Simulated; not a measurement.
# PrAg2Si2CuKNa2O2, a composed functional +U: a self-consistent calculation at fixed positions

Program: an electronic-structure code (development build), plane waves with its own PAW datasets. The cell is a stack of two films. It was generated, and needn't be a real material.

## Input

Lengths are in Å, energies in eV and positions fractional. Keys for the starting density, mixing and convergence are left out.

```yaml
crystal:
  lattice:
    - [4.379784, -0.003981, 0.000901]
    - [-0.003981, 4.384234, 0.004382]
    - [0.00237, 0.011529, 11.532266]
  atoms:
    - { symbol: Pr, position: [0.886385, 0.318697, 0.281957], spin: 2.0 }
    - { symbol: Ag, position: [0.393657, 0.336376, 0.050129] }
    - { symbol: Ag, position: [0.897279, 0.802896, 0.053071] }
    - { symbol: Si, position: [0.364426, 0.785738, 0.404036] }
    - { symbol: Si, position: [0.372328, 0.802697, 0.18514] }
    - { symbol: Cu, position: [0.297849, 0.796108, 0.901733], spin: 1.0 }
    - { symbol: K, position: [0.796607, 0.282063, 0.83004] }
    - { symbol: Na, position: [0.322267, 0.302211, 0.646133] }
    - { symbol: Na, position: [0.795447, 0.776388, 0.644553] }
    - { symbol: O, position: [0.820807, 0.350254, 0.583512] }
    - { symbol: O, position: [0.316677, 0.789399, 0.753057] }
kpoints:
  mp_grid: { grid: [4, 4, 2], shift: [0.5, 0.0, 0.5] }
magnetization:
  spin_polarized: true
scf:
  occupations: { method: fermi_dirac }
hamiltonian:
  pseudopotentials: { kind: paw }
  xc: { exchange: { pbe: 0.18, b88: 0.82 }, correlation: lda }
  hubbard:
    projectors: all-electron-ortho-atomic
    sites:
      - { species: Cu, l: d, u_eff: 3.91 }
      - { species: Pr, l: f, u_eff: 3.15 }
basis:
  ecutwfc: 420
```

## Result

- Free energy: -36022.9392 eV per cell, -3274.8127 eV per atom (its zero depends on the PAW datasets)
- Energy extrapolated to zero smearing: -36022.8532 eV per cell
- Valence electrons: 117
- k-points at the start of the run: 16
- Spin: collinear
- Total spin moment of the cell: about 2.3 μB

Electrons near each atom are the smooth valence density's integral over a sphere (radii in Å: Pr 1.40, Ag 1.40, Si 1.40, Cu 1.40, K 1.40, Na 1.40, O 0.95). The spheres may overlap, only waves up to 11 Å⁻¹ are summed, and the values aren't ionic charges. The spin moments are the program's own, from other spheres that don't overlap.

| Atom | Electrons | Spin moment, μB |
|---|---|---|
| Pr 1 | 10.32 | 2.17 |
| Ag 2 | 18.13 | 0.00 |
| Ag 3 | 18.17 | 0.00 |
| Si 4 | 2.93 | 0.01 |
| Si 5 | 3.32 | -0.01 |
| Cu 6 | 19.16 | 0.00 |
| K 7 | 7.93 | 0.00 |
| Na 8 | 8.40 | 0.00 |
| Na 9 | 8.56 | 0.00 |
| O 10 | 5.54 | 0.00 |
| O 11 | 5.66 | 0.00 |

Long-wave Fourier components of the smooth valence density, as its integral over the cell times exp(-iG·r), in electrons:

| h k l | d, Å | Re | Im |
|---|---|---|---|
| 0 0 1 | 11.532 | 34.4 | 11.9 |
| 0 0 2 | 5.766 | 11.7 | -13.6 |
| 0 1 0 | 4.384 | -4.93 | 8.66 |
| 1 0 0 | 4.380 | -0.54 | -7.21 |
| 0 1 1 | 4.101 | -5.70 | 18.7 |
| 0 1 -1 | 4.095 | 14.6 | 11.7 |
| 1 0 1 | 4.095 | 3.72 | -22.3 |
| 1 0 -1 | 4.094 | -13.6 | -8.01 |
| 0 0 3 | 3.844 | 22.2 | 1.72 |
| 0 1 2 | 3.493 | -9.80 | 14.1 |
| 1 0 2 | 3.488 | 9.39 | -7.50 |
| 1 0 -2 | 3.487 | -15.9 | -2.52 |
| 0 1 -2 | 3.487 | 9.40 | -0.38 |
| 1 -1 0 | 3.101 | -0.33 | -9.47 |

This state isn't known to be the ground state. An open f shell has many self-consistent states, and a run often ends in a higher one.
